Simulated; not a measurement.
# Pb2Zn2Cl, r2SCAN: a self-consistent calculation at fixed positions

Program: an electronic-structure code (development build), plane waves with its own PAW datasets. The cell is a known structure type with other elements put in, then strained and with its atoms displaced. It was generated, and needn't be a real material.

## Input

Lengths are in Å, energies in eV and positions fractional. Keys for the starting density, mixing and convergence are left out.

```yaml
crystal:
  lattice:
    - [-0.058825, 4.050441, 0.021781]
    - [4.071431, -0.058825, 0.004433]
    - [1.998933, 1.959599, -6.690903]
  atoms:
    - { symbol: Pb, position: [0.147163, 0.130659, 0.695623] }
    - { symbol: Pb, position: [0.833173, 0.842484, 0.304977] }
    - { symbol: Zn, position: [0.762446, 0.259909, 0.503566] }
    - { symbol: Zn, position: [0.245867, 0.742727, 0.503593] }
    - { symbol: Cl, position: [0.509322, 0.509397, 0.999398] }
kpoints:
  mp_grid: { grid: [5, 5, 3], shift: [0.0, 0.0, 0.5] }
magnetization:
  spin_polarized: false
scf:
  occupations: { method: fermi_dirac }
  lower_state_search: "off"
hamiltonian:
  pseudopotentials: { kind: paw }
  xc: r2scan
basis:
  ecutwfc: 500
```

## Result

- Free energy: -31573.2417 eV per cell, -6314.6483 eV per atom (its zero depends on the PAW datasets)
- Energy extrapolated to zero smearing: -31573.2119 eV per cell
- Valence electrons: 59
- k-points at the start of the run: 38
- Spin: not polarised

Electrons near each atom are the smooth valence density's integral over a sphere (radii in Å: Pb 1.40, Zn 1.40, Cl 1.28). The spheres may overlap, only waves up to 11 Å⁻¹ are summed, and the values aren't ionic charges.

| Atom | Electrons |
|---|---|
| Pb 1 | 12.37 |
| Pb 2 | 12.33 |
| Zn 3 | 11.94 |
| Zn 4 | 11.94 |
| Cl 5 | 6.14 |

Long-wave Fourier components of the smooth valence density, as its integral over the cell times exp(-iG·r), in electrons:

| h k l | d, Å | Re | Im |
|---|---|---|---|
| 0 0 1 | 6.704 | -23.9 | 0.53 |
| 0 1 0 | 3.897 | 5.67 | 1.25 |
| 0 1 1 | 3.892 | 6.14 | 1.04 |
| 1 0 0 | 3.888 | 6.48 | 0.88 |
| 1 0 1 | 3.865 | 5.36 | 0.97 |
| 0 0 2 | 3.352 | 9.16 | -0.73 |
| 1 0 -1 | 3.017 | -19.0 | -0.71 |
| 0 1 -1 | 3.013 | -16.9 | -1.00 |
| 0 1 2 | 3.006 | -19.0 | -0.95 |
| 1 0 2 | 2.985 | -16.8 | -0.71 |
| 1 -1 0 | 2.913 | 1.21 | -0.03 |
| 1 1 1 | 2.830 | 0.88 | 2.58 |
| 1 -1 -1 | 2.678 | 13.2 | 0.18 |
| 1 -1 1 | 2.666 | 15.1 | -0.54 |

This state isn't known to be the ground state.
